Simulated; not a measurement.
# Ba2Ti2O6, r2SCAN +U: a self-consistent calculation at fixed positions

Program: an electronic-structure code (development build), plane waves with its own PAW datasets. The cell matches entry 1507756 of the Crystallography Open Database, at 0.983 times its volume per atom.

## Input

Lengths are in Å, energies in eV and positions fractional. Keys for the starting density, mixing and convergence are left out.

```yaml
crystal:
  lattice:
    - [7.95328252, 0.0, 0.0]
    - [0.0, 3.97664126, 0.0]
    - [0.0, 0.0, 3.99364182]
  atoms:
    - { symbol: Ba, position: [0.0, 0.0, 0.0] }
    - { symbol: Ba, position: [0.5, 0.0, 0.0] }
    - { symbol: Ti, position: [0.25, 0.5, 0.482] }
    - { symbol: Ti, position: [0.75, 0.5, 0.482] }
    - { symbol: O, position: [0.25, 0.5, 0.016] }
    - { symbol: O, position: [0.75, 0.5, 0.016] }
    - { symbol: O, position: [0.25, 0.0, 0.515] }
    - { symbol: O, position: [0.75, 0.0, 0.515] }
    - { symbol: O, position: [0.0, 0.5, 0.515] }
    - { symbol: O, position: [0.5, 0.5, 0.515] }
kpoints:
  mp_grid: { grid: [3, 5, 5], shift: [0.0, 0.5, 0.0] }
magnetization:
  spin_polarized: true
scf:
  occupations: { method: gaussian, width: 0.0186 }
hamiltonian:
  pseudopotentials: { kind: paw }
  xc: r2scan
  hubbard:
    projectors: all-electron-ortho-atomic
    sites: [{ species: Ti, l: d, u_eff: 4.43 }]
basis:
  ecutwfc: 500
```

## Result

- Free energy: -20360.0956 eV per cell, -2036.0096 eV per atom (its zero depends on the PAW datasets)
- Energy extrapolated to zero smearing: -20360.0956 eV per cell
- Valence electrons: 80
- k-points at the start of the run: 18
- Spin: collinear, with every site's spin moment under 0.01 μB

Electrons near each atom are the smooth valence density's integral over a sphere (radii in Å: Ba 1.40, Ti 1.40, O 0.95). The spheres may overlap, only waves up to 11 Å⁻¹ are summed, and the values aren't ionic charges.

| Atom | Electrons |
|---|---|
| Ba 1 | 7.45 |
| Ba 2 | 7.45 |
| Ti 3 | 11.69 |
| Ti 4 | 11.69 |
| O 5 | 5.79 |
| O 6 | 5.79 |
| O 7 | 5.78 |
| O 8 | 5.78 |
| O 9 | 5.78 |
| O 10 | 5.78 |

Long-wave Fourier components of the smooth valence density, as its integral over the cell times exp(-iG·r), in electrons:

| h k l | d, Å | Re | Im |
|---|---|---|---|
| 0 0 1 | 3.994 | -16.8 | -1.04 |
| 0 1 0 | 3.977 | -16.9 | 0.00 |
| 2 0 0 | 3.977 | -16.9 | 0.00 |
| 0 1 1 | 2.818 | 10.7 | 2.45 |
| 0 1 -1 | 2.818 | 10.7 | -2.45 |
| 2 0 1 | 2.818 | 10.7 | 2.45 |
| 2 0 -1 | 2.818 | 10.7 | -2.45 |
| 2 1 0 | 2.812 | 10.7 | 0.00 |
| 2 -1 0 | 2.812 | 10.7 | 0.00 |
| 2 1 1 | 2.299 | 14.3 | -3.41 |
| 2 1 -1 | 2.299 | 14.3 | 3.41 |
| 2 -1 1 | 2.299 | 14.3 | -3.41 |
| 2 -1 -1 | 2.299 | 14.3 | 3.41 |
| 0 0 2 | 1.997 | 29.0 | -1.47 |

This state isn't known to be the ground state.
